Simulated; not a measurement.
# Bi2MoFeO6, r2SCAN with spin-orbit coupling: a self-consistent calculation at fixed positions

Program: an electronic-structure code (development build), plane waves with its own PAW datasets. The cell is a known structure type with other elements put in, then strained and with its atoms displaced. It was generated, and needn't be a real material.

## Input

Lengths are in Å, energies in eV and positions fractional. Keys for the starting density, mixing and convergence are left out.

```yaml
crystal:
  lattice:
    - [0.008609, 5.479635, 0.095675]
    - [5.61059, 0.008609, 0.034003]
    - [2.785475, 2.676242, -3.93283]
  atoms:
    - { symbol: Bi, position: [0.76225, 0.270608, 0.489425] }
    - { symbol: Bi, position: [0.263426, 0.761292, 0.482377] }
    - { symbol: Mo, position: [0.503036, 0.494154, 0.000288] }
    - { symbol: Fe, position: [0.999799, 0.998153, 0.011057] }
    - { symbol: O, position: [0.240462, 0.256302, 0.524145] }
    - { symbol: O, position: [0.764415, 0.779071, 0.468553] }
    - { symbol: O, position: [0.280613, 0.286455, 0.978693] }
    - { symbol: O, position: [0.24166, 0.756284, 0.972059] }
    - { symbol: O, position: [0.762371, 0.753341, 0.985247] }
    - { symbol: O, position: [0.739345, 0.227673, 0.996672] }
kpoints:
  mp_grid: { grid: [4, 4, 5], shift: [0.5, 0.0, 0.5] }
magnetization:
  noncollinear: true
  spin_orbit: true
scf:
  occupations: { method: fermi_dirac }
hamiltonian:
  pseudopotentials: { kind: paw_fr }
  xc: r2scan
basis:
  ecutwfc: 500
```

## Result

- Free energy: -37607.9577 eV per cell, -3760.7958 eV per atom (its zero depends on the PAW datasets)
- Energy extrapolated to zero smearing: -37607.8591 eV per cell
- Valence electrons: 96
- k-points at the start of the run: 40
- Spin: spinor wavefunctions, with every site's spin moment under 0.01 μB

Electrons near each atom are the smooth valence density's integral over a sphere (radii in Å: Bi 1.40, Mo 1.40, Fe 1.40, O 0.95). The spheres may overlap, only waves up to 11 Å⁻¹ are summed, and the values aren't ionic charges.

| Atom | Electrons |
|---|---|
| Bi 1 | 12.55 |
| Bi 2 | 12.55 |
| Mo 3 | 13.41 |
| Fe 4 | 16.67 |
| O 5 | 5.66 |
| O 6 | 5.70 |
| O 7 | 5.80 |
| O 8 | 5.69 |
| O 9 | 5.69 |
| O 10 | 5.72 |

Long-wave Fourier components of the smooth valence density, as its integral over the cell times exp(-iG·r), in electrons:

| h k l | d, Å | Re | Im |
|---|---|---|---|
| 0 1 0 | 4.618 | 3.17 | -0.01 |
| 1 0 0 | 4.592 | 3.23 | 0.31 |
| 0 1 1 | 4.566 | 4.63 | -1.16 |
| 1 0 1 | 4.447 | 4.21 | -0.55 |
| 0 0 1 | 3.996 | 12.7 | -0.76 |
| 1 1 1 | 3.925 | 12.8 | 3.77 |
| 1 -1 0 | 3.914 | 12.6 | -0.27 |
| 1 1 0 | 2.847 | 24.5 | 1.87 |
| 1 -1 -1 | 2.819 | 24.1 | -1.65 |
| 0 2 1 | 2.805 | 24.0 | -3.84 |
| 1 -1 1 | 2.774 | 23.8 | -0.75 |
| 1 1 2 | 2.755 | 23.2 | 2.21 |
| 2 0 1 | 2.739 | 23.6 | -2.58 |
| 1 0 -1 | 2.429 | 1.22 | 0.97 |

A later search on this cell and these settings reached a state 88 meV per atom lower, so the state above isn't the ground state.
